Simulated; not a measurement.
# O5Li5Bi, BLYP: a self-consistent calculation at fixed positions

Program: an electronic-structure code (development build), plane waves with its own PAW datasets. The cell is a known structure type with other elements put in, at an estimated volume, with no exact symmetry. It was generated, and needn't be a real material.

## Input

Lengths are in Å, energies in eV and positions fractional. Keys for the starting density, mixing and convergence are left out.

```yaml
crystal:
  lattice:
    - [0.00515024, 4.07669452, -0.04296479]
    - [4.73591461, -2.03216226, 0.02033038]
    - [1.88655239, 0.06047101, -5.49591471]
  atoms:
    - { symbol: O, position: [0.506348, 0.987389, 0.928423] }
    - { symbol: O, position: [0.796828, 0.673533, 0.27295] }
    - { symbol: Li, position: [0.271057, 0.552486, 0.343299] }
    - { symbol: Bi, position: [0.013084, 0.999147, 0.983053] }
    - { symbol: Li, position: [0.718618, 0.413039, 0.673789] }
    - { symbol: O, position: [0.17706, 0.337711, 0.635466] }
    - { symbol: Li, position: [0.994739, 0.940538, 0.44144] }
    - { symbol: Li, position: [0.661507, 0.289939, 0.178767] }
    - { symbol: O, position: [0.863128, 0.69202, 0.810398] }
    - { symbol: O, position: [0.109268, 0.258864, 0.147591] }
    - { symbol: Li, position: [0.29552, 0.598195, 0.83067] }
kpoints:
  mp_grid: { grid: [5, 4, 4], shift: [0.5, 0.5, 0.0] }
magnetization:
  spin_polarized: false
scf:
  occupations: { method: fermi_dirac }
  lower_state_search: "off"
hamiltonian:
  pseudopotentials: { kind: paw }
  xc: blyp
basis:
  ecutwfc: 420
```

## Result

- Free energy: -16300.0056 eV per cell, -1481.8187 eV per atom (its zero depends on the PAW datasets)
- Energy extrapolated to zero smearing: -16300.0056 eV per cell
- Valence electrons: 60
- k-points at the start of the run: 40
- Spin: not polarised

Electrons near each atom are the smooth valence density's integral over a sphere (radii in Å: O 0.95, Li 1.40, Bi 1.40). The spheres may overlap, only waves up to 11 Å⁻¹ are summed, and the values aren't ionic charges.

| Atom | Electrons |
|---|---|
| O 1 | 5.80 |
| O 2 | 5.84 |
| Li 3 | 4.08 |
| Bi 4 | 14.06 |
| Li 5 | 3.92 |
| O 6 | 5.74 |
| Li 7 | 3.72 |
| Li 8 | 3.27 |
| O 9 | 5.77 |
| O 10 | 5.94 |
| Li 11 | 3.75 |

Long-wave Fourier components of the smooth valence density, as the integral over the cell of the density times exp(-iG·r), in electrons:

| h k l | d, Å | Re | Im |
|---|---|---|---|
| 0 0 1 | 5.495 | 15.3 | 2.47 |
| 0 1 0 | 4.481 | 3.82 | -0.13 |
| 0 1 1 | 4.206 | 13.3 | 1.00 |
| 1 -1 0 | 3.716 | 15.0 | 0.05 |
| 1 0 0 | 3.704 | 15.1 | 0.21 |
| 1 0 1 | 3.316 | 5.43 | -0.35 |
| 1 -1 -1 | 3.258 | 1.56 | 2.17 |
| 0 1 -1 | 3.025 | 14.1 | 0.13 |
| 1 -1 1 | 2.926 | 2.28 | -3.94 |
| 1 0 -1 | 2.874 | 1.12 | 2.48 |
| 0 1 2 | 2.779 | 0.87 | 2.20 |
| 0 0 2 | 2.747 | -2.02 | 2.03 |
| 1 1 1 | 2.465 | -0.57 | -4.17 |
| 1 -2 -1 | 2.448 | 3.07 | 3.28 |

This state isn't known to be the ground state.
